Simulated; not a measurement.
# Al8Gd4, PBE: a self-consistent calculation at fixed positions

Program: an electronic-structure code (development build), plane waves with its own PAW datasets. The cell is a known structure type with other elements put in, at an estimated volume. It was generated, and needn't be a real material.

## Input

Lengths are in Å, energies in eV and positions fractional. Keys for the starting density, mixing and convergence are left out.

```yaml
crystal:
  lattice:
    - [0.0, 8.04461635, 8.04461635]
    - [4.02230818, 0.0, 4.02230818]
    - [4.02230818, 4.02230818, 0.0]
  atoms:
    - { symbol: Al, position: [0.3125, 0.625, 0.625] }
    - { symbol: Al, position: [0.8125, 0.625, 0.625] }
    - { symbol: Al, position: [0.0625, 0.625, 0.625] }
    - { symbol: Al, position: [0.5625, 0.625, 0.625] }
    - { symbol: Al, position: [0.3125, 0.625, 0.125] }
    - { symbol: Al, position: [0.8125, 0.625, 0.125] }
    - { symbol: Al, position: [0.3125, 0.125, 0.625] }
    - { symbol: Al, position: [0.8125, 0.125, 0.625] }
    - { symbol: Gd, position: [0.0, 0.0, 0.0], spin: 7.0 }
    - { symbol: Gd, position: [0.5, 0.0, 0.0], spin: 7.0 }
    - { symbol: Gd, position: [0.125, 0.25, 0.25], spin: 7.0 }
    - { symbol: Gd, position: [0.625, 0.25, 0.25], spin: 7.0 }
kpoints:
  mp_grid: { grid: [2, 4, 4], shift: [0.0, 0.0, 0.0] }
magnetization:
  spin_polarized: true
scf:
  occupations: { method: fermi_dirac }
hamiltonian:
  pseudopotentials: { kind: paw }
  xc: pbe
basis:
  ecutwfc: 420
```

## Result

- Free energy: -41635.4051 eV per cell, -3469.6171 eV per atom (its zero depends on the PAW datasets)
- Energy extrapolated to zero smearing: -41635.2774 eV per cell
- Valence electrons: 96
- k-points at the start of the run: 8
- Spin: collinear
- Total spin moment of the cell: about 29.3 μB

Electrons near each atom are the smooth valence density's integral over a sphere (radii in Å: Al 1.40, Gd 1.40). The spheres may overlap, only waves up to 11 Å⁻¹ are summed, and the values aren't ionic charges. The spin moments are the program's own, from other spheres that don't overlap.

| Atom | Electrons | Spin moment, μB |
|---|---|---|
| Al 1 | 2.06 | -0.03 |
| Al 2 | 2.06 | -0.03 |
| Al 3 | 2.06 | -0.03 |
| Al 4 | 2.06 | -0.03 |
| Al 5 | 2.06 | -0.03 |
| Al 6 | 2.06 | -0.03 |
| Al 7 | 2.06 | -0.03 |
| Al 8 | 2.06 | -0.03 |
| Gd 9 | 15.74 | 7.15 |
| Gd 10 | 15.74 | 7.15 |
| Gd 11 | 15.74 | 7.15 |
| Gd 12 | 15.74 | 7.15 |

Long-wave Fourier components of the smooth valence density, as its integral over the cell times exp(-iG·r), in electrons:

| h k l | d, Å | Re | Im |
|---|---|---|---|
| 0 1 0 | 4.645 | 23.3 | -23.3 |
| 0 0 1 | 4.645 | 23.3 | -23.3 |
| 2 1 1 | 4.645 | 23.3 | 23.3 |
| 2 0 0 | 4.645 | 23.3 | -23.3 |
| 0 1 -1 | 2.844 | 39.4 | 0.00 |
| 2 1 2 | 2.844 | 39.4 | 0.00 |
| 2 2 1 | 2.844 | 39.4 | 0.00 |
| 2 0 -1 | 2.844 | 39.4 | 0.00 |
| 4 1 1 | 2.844 | 39.4 | 0.00 |
| 2 -1 0 | 2.844 | 39.4 | 0.00 |
| 2 0 2 | 2.425 | 17.1 | 17.1 |
| 2 2 0 | 2.425 | 17.1 | 17.1 |
| 2 2 2 | 2.425 | 17.1 | -17.1 |
| 0 2 1 | 2.425 | 17.1 | 17.1 |

This state isn't known to be the ground state.
